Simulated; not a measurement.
# Mg4In10Lu2, r2SCAN: a self-consistent calculation at fixed positions

Program: an electronic-structure code (development build), plane waves with its own PAW datasets. The cell is a stack of two films. It was generated, and needn't be a real material.

## Input

Lengths are in Å, energies in eV and positions fractional. Keys for the starting density, mixing and convergence are left out.

```yaml
crystal:
  lattice:
    - [4.468551, 0.009506, 0.035796]
    - [-0.009506, -4.424322, 0.013499]
    - [0.14673, -0.055334, 18.129377]
  atoms:
    - { symbol: Mg, position: [0.198787, 0.618169, 0.058042] }
    - { symbol: Mg, position: [0.221477, 0.636256, 0.296414] }
    - { symbol: Mg, position: [0.765259, 0.094445, 0.044948] }
    - { symbol: Mg, position: [0.695381, 0.152728, 0.298846] }
    - { symbol: In, position: [0.742148, 0.614314, 0.178813] }
    - { symbol: In, position: [0.719123, 0.554788, 0.415795] }
    - { symbol: In, position: [0.238573, 0.149128, 0.180149] }
    - { symbol: In, position: [0.180227, 0.135828, 0.387482] }
    - { symbol: Lu, position: [0.985989, 0.723648, 0.669836] }
    - { symbol: Lu, position: [0.026875, 0.712677, 0.921349] }
    - { symbol: In, position: [0.596695, 0.77694, 0.548376] }
    - { symbol: In, position: [0.502355, 0.736298, 0.798802] }
    - { symbol: In, position: [0.018171, 0.236806, 0.542067] }
    - { symbol: In, position: [0.088395, 0.192864, 0.8194] }
    - { symbol: In, position: [0.502238, 0.176692, 0.676753] }
    - { symbol: In, position: [0.496853, 0.271738, 0.914666] }
kpoints:
  mp_grid: { grid: [4, 4, 1], shift: [0.0, 0.0, 0.0] }
magnetization:
  spin_polarized: false
scf:
  occupations: { method: fermi_dirac }
  lower_state_search: "off"
hamiltonian:
  pseudopotentials: { kind: paw }
  xc: r2scan
basis:
  ecutwfc: 500
```

## Result

- Free energy: -93310.5098 eV per cell, -5831.9069 eV per atom (its zero depends on the PAW datasets)
- Energy extrapolated to zero smearing: -93310.3930 eV per cell
- Valence electrons: 220
- k-points at the start of the run: 10
- Spin: not polarised

Electrons near each atom are the smooth valence density's integral over a sphere (radii in Å: Mg 1.40, In 1.40, Lu 1.40). The spheres may overlap, only waves up to 11 Å⁻¹ are summed, and the values aren't ionic charges.

| Atom | Electrons |
|---|---|
| Mg 1 | 9.01 |
| Mg 2 | 9.01 |
| Mg 3 | 8.89 |
| Mg 4 | 9.06 |
| In 5 | 11.53 |
| In 6 | 11.60 |
| In 7 | 11.52 |
| In 8 | 11.66 |
| Lu 9 | 22.89 |
| Lu 10 | 23.05 |
| In 11 | 11.63 |
| In 12 | 11.63 |
| In 13 | 11.54 |
| In 14 | 11.73 |
| In 15 | 11.57 |
| In 16 | 11.73 |

Long-wave Fourier components of the smooth valence density, as its integral over the cell times exp(-iG·r), in electrons:

| h k l | d, Å | Re | Im |
|---|---|---|---|
| 0 0 1 | 18.127 | 2.94 | 19.2 |
| 0 0 2 | 9.064 | -6.47 | 7.02 |
| 0 0 3 | 6.043 | 8.95 | 18.3 |
| 0 0 4 | 4.532 | -23.3 | 18.4 |
| 1 0 0 | 4.468 | 25.9 | -1.46 |
| 0 1 0 | 4.424 | -4.33 | 17.0 |
| 1 0 1 | 4.355 | 6.21 | -1.35 |
| 1 0 -1 | 4.322 | 3.54 | -21.5 |
| 0 1 1 | 4.304 | -23.2 | 9.58 |
| 0 1 -1 | 4.292 | 16.3 | 2.05 |
| 1 0 2 | 4.034 | 19.4 | 6.91 |
| 0 1 2 | 3.986 | 4.57 | -4.56 |
| 1 0 -2 | 3.982 | -1.62 | 9.64 |
| 0 1 -2 | 3.966 | -12.7 | 5.35 |

This state isn't known to be the ground state.
